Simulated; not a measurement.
# Hf2B2Se8, r2SCAN: a self-consistent calculation at fixed positions

Program: an electronic-structure code (development build), plane waves with its own PAW datasets. The cell is a known structure type with other elements put in, at an estimated volume. It was generated, and needn't be a real material.

## Input

Lengths are in Å, energies in eV and positions fractional. Keys for the starting density, mixing and convergence are left out.

```yaml
crystal:
  lattice:
    - [-4.16193, 4.16193, 3.776101]
    - [4.16193, -4.16193, 3.776101]
    - [4.16193, 4.16193, -3.776101]
  atoms:
    - { symbol: Hf, position: [0.875, 0.125, 0.75] }
    - { symbol: Hf, position: [0.125, 0.875, 0.25] }
    - { symbol: B, position: [0.375, 0.625, 0.75] }
    - { symbol: B, position: [0.625, 0.375, 0.25] }
    - { symbol: Se, position: [0.2603, 0.1948, 0.0655] }
    - { symbol: Se, position: [0.1948, 0.6293, 0.9345] }
    - { symbol: Se, position: [0.6293, 0.1948, 0.4345] }
    - { symbol: Se, position: [0.1948, 0.2603, 0.5655] }
    - { symbol: Se, position: [0.7397, 0.8052, 0.9345] }
    - { symbol: Se, position: [0.8052, 0.7397, 0.4345] }
    - { symbol: Se, position: [0.3707, 0.8052, 0.5655] }
    - { symbol: Se, position: [0.8052, 0.3707, 0.0655] }
kpoints:
  mp_grid: { grid: [3, 3, 3], shift: [0.0, 0.0, 0.0] }
magnetization:
  spin_polarized: false
scf:
  occupations: { method: cold, width: 0.1765 }
  lower_state_search: "off"
hamiltonian:
  pseudopotentials: { kind: paw }
  xc: r2scan
basis:
  ecutwfc: 500
```

## Result

- Free energy: -75610.8380 eV per cell, -6300.9032 eV per atom (its zero depends on the PAW datasets)
- Energy extrapolated to zero smearing: -75610.8552 eV per cell
- Valence electrons: 186
- k-points at the start of the run: 6
- Spin: not polarised

Electrons near each atom are the smooth valence density's integral over a sphere (radii in Å: Hf 1.40, B 1.15, Se 1.40). The spheres may overlap, only waves up to 11 Å⁻¹ are summed, and the values aren't ionic charges.

| Atom | Electrons |
|---|---|
| Hf 1 | 23.82 |
| Hf 2 | 23.82 |
| B 3 | 2.89 |
| B 4 | 2.89 |
| Se 5 | 15.15 |
| Se 6 | 15.15 |
| Se 7 | 15.15 |
| Se 8 | 15.15 |
| Se 9 | 15.15 |
| Se 10 | 15.15 |
| Se 11 | 15.15 |
| Se 12 | 15.15 |

Long-wave Fourier components of the smooth valence density, as its integral over the cell times exp(-iG·r), in electrons:

| h k l | d, Å | Re | Im |
|---|---|---|---|
| 0 1 0 | 5.593 | 26.6 | 0.00 |
| 0 1 -1 | 5.593 | -26.6 | 0.00 |
| 1 0 0 | 5.593 | 26.6 | 0.00 |
| 1 0 -1 | 5.593 | 26.6 | 0.00 |
| 1 -1 1 | 4.162 | -60.9 | 0.00 |
| 1 -1 -1 | 4.162 | 60.9 | 0.00 |
| 0 1 1 | 3.339 | -4.16 | 0.00 |
| 0 1 -2 | 3.339 | 4.16 | 0.00 |
| 1 0 1 | 3.339 | 4.16 | 0.00 |
| 1 0 -2 | 3.339 | 4.16 | 0.00 |
| 1 -2 0 | 3.339 | 4.16 | 0.00 |
| 1 -2 1 | 3.339 | 4.16 | 0.00 |
| 2 -1 0 | 3.339 | 4.16 | 0.00 |
| 2 -1 -1 | 3.339 | -4.16 | 0.00 |

This state isn't known to be the ground state.
